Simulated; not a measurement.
# La2Se6Yb2, PBE: a self-consistent calculation at fixed positions

Program: an electronic-structure code (development build), plane waves with its own PAW datasets. The cell is disordered. It was generated, and needn't be a real material.

## Input

Lengths are in Å, energies in eV and positions fractional. Keys for the starting density, mixing and convergence are left out.

```yaml
crystal:
  lattice:
    - [8.069033, 0.763418, -0.067935]
    - [1.303982, 5.584224, -0.547813]
    - [0.349072, 0.48623, 6.159763]
  atoms:
    - { symbol: La, position: [0.356066, 0.494769, 0.686699] }
    - { symbol: La, position: [0.788832, 0.356972, 0.980581] }
    - { symbol: Se, position: [0.055025, 0.376116, 0.457446] }
    - { symbol: Se, position: [0.225941, 0.081031, 0.890558] }
    - { symbol: Yb, position: [0.746035, 0.011171, 0.530141] }
    - { symbol: Yb, position: [0.033653, 0.747192, 0.106724] }
    - { symbol: Se, position: [0.382115, 0.982615, 0.485963] }
    - { symbol: Se, position: [0.412747, 0.646143, 0.190979] }
    - { symbol: Se, position: [0.558919, 0.906871, 0.942918] }
    - { symbol: Se, position: [0.69893, 0.53376, 0.460598] }
kpoints:
  mp_grid: { grid: [3, 4, 3], shift: [0.5, 0.0, 0.0] }
magnetization:
  spin_polarized: false
scf:
  occupations: { method: fermi_dirac }
  lower_state_search: "off"
hamiltonian:
  pseudopotentials: { kind: paw }
  xc: pbe
basis:
  ecutwfc: 420
```

## Result

- Free energy: -72911.2641 eV per cell, -7291.1264 eV per atom (its zero depends on the PAW datasets)
- Energy extrapolated to zero smearing: -72911.1089 eV per cell
- Valence electrons: 166
- k-points at the start of the run: 19
- Spin: not polarised

Electrons near each atom are the smooth valence density's integral over a sphere (radii in Å: La 1.40, Se 1.40, Yb 1.40). The spheres may overlap, only waves up to 11 Å⁻¹ are summed, and the values aren't ionic charges.

| Atom | Electrons |
|---|---|
| La 1 | 8.21 |
| La 2 | 8.19 |
| Se 3 | 14.88 |
| Se 4 | 14.98 |
| Yb 5 | 22.03 |
| Yb 6 | 22.02 |
| Se 7 | 15.00 |
| Se 8 | 15.09 |
| Se 9 | 14.96 |
| Se 10 | 15.06 |

Long-wave Fourier components of the smooth valence density, as its integral over the cell times exp(-iG·r), in electrons:

| h k l | d, Å | Re | Im |
|---|---|---|---|
| 1 0 0 | 7.672 | -8.42 | 1.09 |
| 0 0 1 | 6.178 | -11.6 | -8.53 |
| 0 1 0 | 5.461 | 13.6 | 19.7 |
| 1 1 0 | 5.320 | -11.9 | -10.2 |
| 1 0 1 | 4.960 | 5.91 | -31.6 |
| 1 0 -1 | 4.676 | 7.45 | -11.6 |
| 0 1 -1 | 4.142 | -18.4 | 1.52 |
| 1 1 1 | 4.067 | 14.8 | -10.3 |
| 0 1 1 | 4.043 | 25.8 | 42.0 |
| 1 1 -1 | 3.996 | 8.54 | 16.3 |
| 1 -1 0 | 3.901 | -14.8 | 8.44 |
| 2 0 0 | 3.836 | -4.30 | -4.66 |
| 2 1 0 | 3.750 | -18.0 | 28.8 |
| 1 -1 1 | 3.372 | -2.66 | -15.2 |

This state isn't known to be the ground state.
